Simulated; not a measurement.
# F6Cr2K2, PBE: a self-consistent calculation at fixed positions

Program: an electronic-structure code (development build), plane waves with its own PAW datasets. The cell is strained, with displaced atoms. It was generated, and needn't be a real material.

## Input

Lengths are in Å, energies in eV and positions fractional. Keys for the starting density, mixing and convergence are left out.

```yaml
crystal:
  lattice:
    - [-0.562629, 5.768321, -0.015842]
    - [2.731319, 2.785103, 4.17144]
    - [2.548454, 2.796652, -4.063038]
  atoms:
    - { symbol: F, position: [0.978942, 0.229766, 0.234487] }
    - { symbol: F, position: [0.065324, 0.743258, 0.750178] }
    - { symbol: F, position: [0.479913, 0.243106, 0.792432] }
    - { symbol: F, position: [0.493462, 0.780855, 0.218766] }
    - { symbol: F, position: [0.439522, 0.294081, 0.272796] }
    - { symbol: F, position: [0.543164, 0.71535, 0.731528] }
    - { symbol: Cr, position: [0.487022, 0.526239, 0.519395] }
    - { symbol: K, position: [0.9856, 0.252497, 0.767107] }
    - { symbol: K, position: [0.989911, 0.738621, 0.257907] }
    - { symbol: Cr, position: [0.479498, 0.023003, 0.034047] }
kpoints:
  mp_grid: { grid: [4, 4, 4], shift: [0.5, 0.5, 0.5] }
magnetization:
  spin_polarized: false
scf:
  occupations: { method: fermi_dirac }
  lower_state_search: "off"
hamiltonian:
  pseudopotentials: { kind: paw }
  xc: pbe
basis:
  ecutwfc: 420
```

## Result

- Free energy: -14683.9074 eV per cell, -1468.3907 eV per atom (its zero depends on the PAW datasets)
- Energy extrapolated to zero smearing: -14683.6584 eV per cell
- Valence electrons: 88
- k-points at the start of the run: 32
- Spin: not polarised

Electrons near each atom are the smooth valence density's integral over a sphere (radii in Å: F 0.96, Cr 1.40, K 1.40). The spheres may overlap, only waves up to 11 Å⁻¹ are summed, and the values aren't ionic charges.

| Atom | Electrons |
|---|---|
| F 1 | 6.69 |
| F 2 | 6.74 |
| F 3 | 6.73 |
| F 4 | 6.77 |
| F 5 | 6.78 |
| F 6 | 6.79 |
| Cr 7 | 14.04 |
| K 8 | 7.85 |
| K 9 | 7.85 |
| Cr 10 | 14.28 |

Long-wave Fourier components of the smooth valence density, as its integral over the cell times exp(-iG·r), in electrons:

| h k l | d, Å | Re | Im |
|---|---|---|---|
| 0 1 0 | 4.836 | -1.64 | 0.19 |
| 1 0 1 | 4.713 | -0.60 | -0.12 |
| 1 1 0 | 4.710 | 0.48 | -1.07 |
| 0 0 1 | 4.644 | 2.13 | -1.12 |
| 1 0 0 | 4.371 | -21.7 | -4.74 |
| 0 1 -1 | 4.114 | 22.4 | -0.36 |
| 1 1 1 | 3.840 | -20.1 | 5.45 |
| 1 -1 1 | 3.046 | -18.1 | -2.73 |
| 1 1 -1 | 2.948 | -18.2 | -5.06 |
| 0 1 1 | 2.896 | 17.1 | -8.52 |
| 2 1 1 | 2.874 | 19.7 | 0.14 |
| 1 2 0 | 2.848 | -16.6 | 1.39 |
| 1 0 2 | 2.769 | -16.4 | 5.65 |
| 1 -1 0 | 2.625 | 2.01 | 0.58 |

This state isn't known to be the ground state.
